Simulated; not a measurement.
# Ga3Gd3In3, PBE: a self-consistent calculation at fixed positions

Program: an electronic-structure code (development build), plane waves with its own PAW datasets. The cell is a known structure type with other elements put in, at an estimated volume. It was generated, and needn't be a real material.

## Input

Lengths are in Å, energies in eV and positions fractional. Keys for the starting density, mixing and convergence are left out.

```yaml
crystal:
  lattice:
    - [7.69911192, 0.0, 0.0]
    - [-3.84955596, 6.66763115, 0.0]
    - [0.0, 0.0, 3.97954129]
  atoms:
    - { symbol: Ga, position: [0.0, 0.0, 0.5] }
    - { symbol: Ga, position: [0.3333, 0.6667, 0.0] }
    - { symbol: Ga, position: [0.6667, 0.3333, 0.0] }
    - { symbol: Gd, position: [0.595, 0.0, 0.5] }
    - { symbol: Gd, position: [0.405, 0.405, 0.5] }
    - { symbol: Gd, position: [0.0, 0.595, 0.5] }
    - { symbol: In, position: [0.255, 0.0, 0.0] }
    - { symbol: In, position: [0.745, 0.745, 0.0] }
    - { symbol: In, position: [0.0, 0.255, 0.0] }
kpoints:
  mp_grid: { grid: [3, 3, 5], shift: [0.0, 0.0, 0.5] }
magnetization:
  spin_polarized: true
scf:
  occupations: { method: fermi_dirac }
hamiltonian:
  pseudopotentials: { kind: paw }
  xc: pbe
basis:
  ecutwfc: 420
```

## Result

- Free energy: -56143.6167 eV per cell, -6238.1796 eV per atom (its zero depends on the PAW datasets)
- Energy extrapolated to zero smearing: -56143.5007 eV per cell
- Valence electrons: 132
- k-points at the start of the run: 12
- Spin: collinear
- Total spin moment of the cell: about 21.7 μB

Electrons near each atom are the smooth valence density's integral over a sphere (radii in Å: Ga 1.40, Gd 1.40, In 1.40). The spheres may overlap, only waves up to 11 Å⁻¹ are summed, and the values aren't ionic charges. The spin moments are the program's own, from other spheres that don't overlap.

| Atom | Electrons | Spin moment, μB |
|---|---|---|
| Ga 1 | 12.15 | -0.01 |
| Ga 2 | 12.08 | 0.00 |
| Ga 3 | 12.08 | 0.00 |
| Gd 4 | 15.75 | 7.02 |
| Gd 5 | 15.75 | 7.02 |
| Gd 6 | 15.75 | 7.02 |
| In 7 | 11.54 | -0.01 |
| In 8 | 11.54 | -0.01 |
| In 9 | 11.54 | -0.01 |

Long-wave Fourier components of the smooth valence density, as its integral over the cell times exp(-iG·r), in electrons:

| h k l | d, Å | Re | Im |
|---|---|---|---|
| 0 1 0 | 6.668 | 0.39 | 0.00 |
| 1 0 0 | 6.668 | 0.39 | 0.00 |
| 1 -1 0 | 6.668 | 0.38 | 0.00 |
| 0 0 1 | 3.979 | 0.07 | 0.00 |
| 1 1 0 | 3.850 | 5.17 | 6.88 |
| 1 -2 0 | 3.850 | 5.17 | 6.88 |
| 2 -1 0 | 3.850 | 5.17 | -6.88 |
| 0 1 1 | 3.417 | -3.99 | 0.00 |
| 0 1 -1 | 3.417 | -3.99 | 0.00 |
| 1 0 1 | 3.417 | -3.99 | 0.00 |
| 1 0 -1 | 3.417 | -3.99 | 0.00 |
| 1 -1 1 | 3.417 | -4.00 | 0.00 |
| 1 -1 -1 | 3.417 | -4.00 | 0.00 |
| 0 2 0 | 3.334 | 11.3 | 0.00 |

This state isn't known to be the ground state.
